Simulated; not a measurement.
# Gd2Se2, PBE +U: a self-consistent calculation at fixed positions

Program: an electronic-structure code (development build), plane waves with its own PAW datasets. The cell matches entry 9008640 of the Crystallography Open Database, at 0.984 times its volume per atom.

## Input

Lengths are in Å, energies in eV and positions fractional. Keys for the starting density, mixing and convergence are left out.

```yaml
crystal:
  lattice:
    - [0.0, 2.8696042, 2.8696042]
    - [2.8696042, 0.0, 2.8696042]
    - [5.73920839, 5.73920839, 0.0]
  atoms:
    - { symbol: Gd, position: [0.0, 0.0, 0.0] }
    - { symbol: Gd, position: [0.0, 0.0, 0.5] }
    - { symbol: Se, position: [0.5, 0.5, 0.25] }
    - { symbol: Se, position: [0.5, 0.5, 0.75] }
kpoints:
  mp_grid: { grid: [5, 5, 3], shift: [0.0, 0.0, 0.0] }
magnetization:
  spin_polarized: true
scf:
  occupations: { method: gaussian, width: 0.1015 }
hamiltonian:
  pseudopotentials: { kind: paw }
  xc: pbe
  hubbard:
    projectors: all-electron-ortho-atomic
    sites: [{ species: Gd, l: f, u_eff: 2.78 }]
basis:
  ecutwfc: 420
```

## Result

- Free energy: -29609.5845 eV per cell, -7402.3961 eV per atom (its zero depends on the PAW datasets)
- Energy extrapolated to zero smearing: -29609.5795 eV per cell
- Valence electrons: 68
- k-points at the start of the run: 38 (the crystal's symmetry wasn't imposed)
- Spin: collinear
- Total spin moment of the cell: about 0.0 μB

Electrons near each atom are the smooth valence density's integral over a sphere (radii in Å: Gd 1.40, Se 1.40). The spheres may overlap, only waves up to 11 Å⁻¹ are summed, and the values aren't ionic charges. The spin moments are the program's own, from other spheres that don't overlap.

| Atom | Electrons | Spin moment, μB |
|---|---|---|
| Gd 1 | 15.75 | -7.03 |
| Gd 2 | 15.75 | 7.03 |
| Se 3 | 15.27 | 0.00 |
| Se 4 | 15.27 | 0.00 |

Long-wave Fourier components of the smooth valence density, as its integral over the cell times exp(-iG·r), in electrons:

| h k l | d, Å | Re | Im |
|---|---|---|---|
| 0 1 0 | 3.313 | -0.68 | 0.00 |
| 1 0 0 | 3.313 | -0.68 | 0.00 |
| 1 1 2 | 3.313 | -0.68 | 0.00 |
| 0 0 2 | 3.313 | -0.67 | 0.00 |
| 1 1 0 | 2.870 | 41.1 | 0.00 |
| 0 1 2 | 2.870 | 41.1 | 0.00 |
| 1 0 2 | 2.870 | 41.1 | 0.00 |
| 1 -1 0 | 2.029 | 29.1 | 0.00 |
| 1 2 2 | 2.029 | 29.1 | 0.00 |
| 2 1 2 | 2.029 | 29.1 | 0.00 |
| 0 1 -2 | 2.029 | 29.1 | 0.00 |
| 1 0 -2 | 2.029 | 29.1 | 0.00 |
| 1 1 4 | 2.029 | 29.1 | 0.00 |
| 2 2 2 | 1.730 | -3.18 | 0.00 |

This state isn't known to be the ground state.
